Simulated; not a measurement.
# WO, r2SCAN: a self-consistent calculation at fixed positions

Program: an electronic-structure code (development build), plane waves with its own PAW datasets. The cell is a known structure type with other elements put in, at an estimated volume. It was generated, and needn't be a real material.

## Input

Lengths are in Å, energies in eV and positions fractional. Keys for the starting density, mixing and convergence are left out.

```yaml
crystal:
  lattice:
    - [1.44656702, 2.50552427, 0.0]
    - [-1.44656702, 2.50552427, 0.0]
    - [0.0, 0.0, 2.82410458]
  atoms:
    - { symbol: W, position: [0.0, 0.0, 0.0] }
    - { symbol: O, position: [0.66667, 0.66666, 0.5] }
kpoints:
  mp_grid: { grid: [7, 7, 6], shift: [0.0, 0.0, 0.5] }
magnetization:
  spin_polarized: false
scf:
  occupations: { method: fermi_dirac }
  lower_state_search: "off"
hamiltonian:
  pseudopotentials: { kind: paw }
  xc: r2scan
basis:
  ecutwfc: 500
```

## Result

- Free energy: -10963.0579 eV per cell, -5481.5289 eV per atom (its zero depends on the PAW datasets)
- Energy extrapolated to zero smearing: -10963.0270 eV per cell
- Valence electrons: 20
- k-points at the start of the run: 24
- Spin: not polarised

Electrons near each atom are the smooth valence density's integral over a sphere (radii in Å: W 1.40, O 0.95). The spheres may overlap, only waves up to 11 Å⁻¹ are summed, and the values aren't ionic charges.

| Atom | Electrons |
|---|---|
| W 1 | 12.85 |
| O 2 | 5.85 |

Long-wave Fourier components of the smooth valence density, as its integral over the cell times exp(-iG·r), in electrons:

| h k l | d, Å | Re | Im |
|---|---|---|---|
| 0 0 1 | 2.824 | 2.81 | 0.00 |
| 0 1 0 | 2.506 | 3.88 | 3.26 |
| 1 0 0 | 2.506 | 3.88 | 3.26 |
| 1 1 0 | 2.506 | 3.88 | -3.26 |
| 1 1 1 | 1.874 | 4.76 | 2.45 |
| 1 1 -1 | 1.874 | 4.76 | 2.45 |
| 0 1 1 | 1.874 | 4.76 | -2.45 |
| 0 1 -1 | 1.874 | 4.76 | -2.45 |
| 1 0 1 | 1.874 | 4.76 | -2.45 |
| 1 0 -1 | 1.874 | 4.76 | -2.45 |
| 1 2 0 | 1.447 | 3.33 | 0.00 |
| 1 -1 0 | 1.447 | 3.33 | 0.00 |
| 2 1 0 | 1.447 | 3.33 | 0.00 |
| 0 0 2 | 1.412 | 3.31 | 0.00 |

This state isn't known to be the ground state.
